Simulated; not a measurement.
# Th2TeN2, HSE06 with spin-orbit coupling: a self-consistent calculation at fixed positions

Program: an electronic-structure code (development build), plane waves with its own PAW datasets. The cell is strained, with displaced atoms. It was generated, and needn't be a real material.

## Input

Lengths are in Å, energies in eV and positions fractional. Keys for the starting density, mixing and convergence are left out.

```yaml
crystal:
  lattice:
    - [-0.148987, 4.065968, -0.001185]
    - [4.126526, -0.148987, 0.040934]
    - [1.923707, 1.960375, -6.52414]
  atoms:
    - { symbol: Th, position: [0.328167, 0.372761, 0.289271] }
    - { symbol: Th, position: [0.65215, 0.623418, 0.71488] }
    - { symbol: Te, position: [0.002386, 0.986887, 0.987339] }
    - { symbol: "N", position: [0.27019, 0.763903, 0.459187] }
    - { symbol: "N", position: [0.74337, 0.255263, 0.502398] }
kpoints:
  mp_grid: { grid: [3, 3, 2], shift: [0, 0, 0] }
magnetization:
  noncollinear: true
  spin_orbit: true
scf:
  occupations: { method: cold, width: 0.1498 }
hamiltonian:
  pseudopotentials: { kind: paw_fr }
  xc: hse06
basis:
  ecutwfc: 420
```

## Result

The hybrid ran on the mesh above. Its free energy and density were then corrected to a 5×5×3 mesh, by adding the change that a PBE run showed between the two meshes.

- Free energy: -34293.6554 eV per cell, -6858.7311 eV per atom (its zero depends on the PAW datasets)
- Valence electrons: 50
- k-points at the start of the run: 10
- Spin: spinor wavefunctions, with every site's spin moment under 0.01 μB

Electrons near each atom are the smooth valence density's integral over a sphere (radii in Å: Th 1.40, Te 1.40, N 1.02). The spheres may overlap, only waves up to 11 Å⁻¹ are summed, and the values aren't ionic charges.

| Atom | Electrons |
|---|---|
| Th 1 | 8.59 |
| Th 2 | 8.43 |
| Te 3 | 14.27 |
| N 4 | 4.87 |
| N 5 | 4.85 |

Long-wave Fourier components of the smooth valence density, as its integral over the cell times exp(-iG·r), in electrons:

| h k l | d, Å | Re | Im |
|---|---|---|---|
| 0 0 1 | 6.543 | 0.26 | -0.01 |
| 0 1 0 | 3.950 | 3.45 | 0.83 |
| 0 1 1 | 3.906 | 6.20 | 1.97 |
| 1 0 0 | 3.876 | 4.69 | -0.56 |
| 1 0 1 | 3.875 | 2.82 | 0.34 |
| 0 0 2 | 3.272 | 9.13 | 3.61 |
| 0 1 -1 | 3.024 | 15.0 | 0.37 |
| 1 -1 0 | 3.001 | 9.76 | -0.66 |
| 1 0 -1 | 2.972 | 18.0 | -0.63 |
| 1 0 2 | 2.970 | 17.0 | 1.88 |
| 0 1 2 | 2.965 | 14.4 | 1.85 |
| 1 1 1 | 2.791 | 8.61 | 1.58 |
| 1 -1 1 | 2.743 | 15.1 | 0.71 |
| 1 -1 -1 | 2.714 | 11.9 | -2.31 |

This state isn't known to be the ground state.
